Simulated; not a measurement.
# Ca2Tl4, HSE06: a self-consistent calculation at fixed positions

Program: an electronic-structure code (development build), plane waves with its own PAW datasets. The cell is a known structure type with other elements put in, at an estimated volume. It was generated, and needn't be a real material.

## Input

Lengths are in Å, energies in eV and positions fractional. Keys for the starting density, mixing and convergence are left out.

```yaml
crystal:
  lattice:
    - [0.0, 0.0, 5.929648]
    - [3.634507, -3.634507, 2.964824]
    - [3.634507, 3.634507, -2.964824]
  atoms:
    - { symbol: Ca, position: [0.25, 0.0, 0.0] }
    - { symbol: Ca, position: [0.75, 0.0, 0.0] }
    - { symbol: Tl, position: [0.6608, 0.5, 0.8216] }
    - { symbol: Tl, position: [0.1608, 0.1784, 0.5] }
    - { symbol: Tl, position: [0.3392, 0.5, 0.1784] }
    - { symbol: Tl, position: [0.8392, 0.8216, 0.5] }
kpoints:
  mp_grid: { grid: [3, 2, 2], shift: [0, 0, 0] }
magnetization:
  spin_polarized: false
scf:
  occupations: { method: methfessel_paxton, width: 0.1583 }
hamiltonian:
  pseudopotentials: { kind: paw }
  xc: hse06
basis:
  ecutwfc: 420
```

## Result

The hybrid ran on the mesh above. Its free energy and density were then corrected to a 4×4×4 mesh, by adding the change that a PBE run showed between the two meshes.

- Free energy: -49424.9373 eV per cell, -8237.4895 eV per atom (its zero depends on the PAW datasets)
- Valence electrons: 72
- k-points at the start of the run: 6
- Spin: not polarised

Electrons near each atom are the smooth valence density's integral over a sphere (radii in Å: Ca 1.40, Tl 1.40). The spheres may overlap, only waves up to 11 Å⁻¹ are summed, and the values aren't ionic charges.

| Atom | Electrons |
|---|---|
| Ca 1 | 8.64 |
| Ca 2 | 8.64 |
| Tl 3 | 11.34 |
| Tl 4 | 11.34 |
| Tl 5 | 11.34 |
| Tl 6 | 11.34 |

Long-wave Fourier components of the smooth valence density, as its integral over the cell times exp(-iG·r), in electrons:

| h k l | d, Å | Re | Im |
|---|---|---|---|
| 0 0 1 | 5.140 | 4.07 | 0.00 |
| 0 1 0 | 5.140 | 4.07 | 0.00 |
| 0 1 1 | 3.635 | -1.53 | 0.00 |
| 0 1 -1 | 3.635 | -1.52 | 0.00 |
| 2 1 -1 | 2.965 | 16.4 | 0.00 |
| 1 0 1 | 2.850 | -19.8 | 0.00 |
| 1 0 -2 | 2.850 | 19.8 | 0.00 |
| 1 1 1 | 2.850 | 19.8 | 0.00 |
| 1 1 -2 | 2.850 | -19.8 | 0.00 |
| 1 2 0 | 2.850 | -19.8 | 0.00 |
| 1 2 -1 | 2.850 | 19.8 | 0.00 |
| 1 -1 0 | 2.850 | 19.8 | 0.00 |
| 1 -1 -1 | 2.850 | -19.8 | 0.00 |
| 0 0 2 | 2.570 | 13.8 | 0.00 |

This state isn't known to be the ground state.
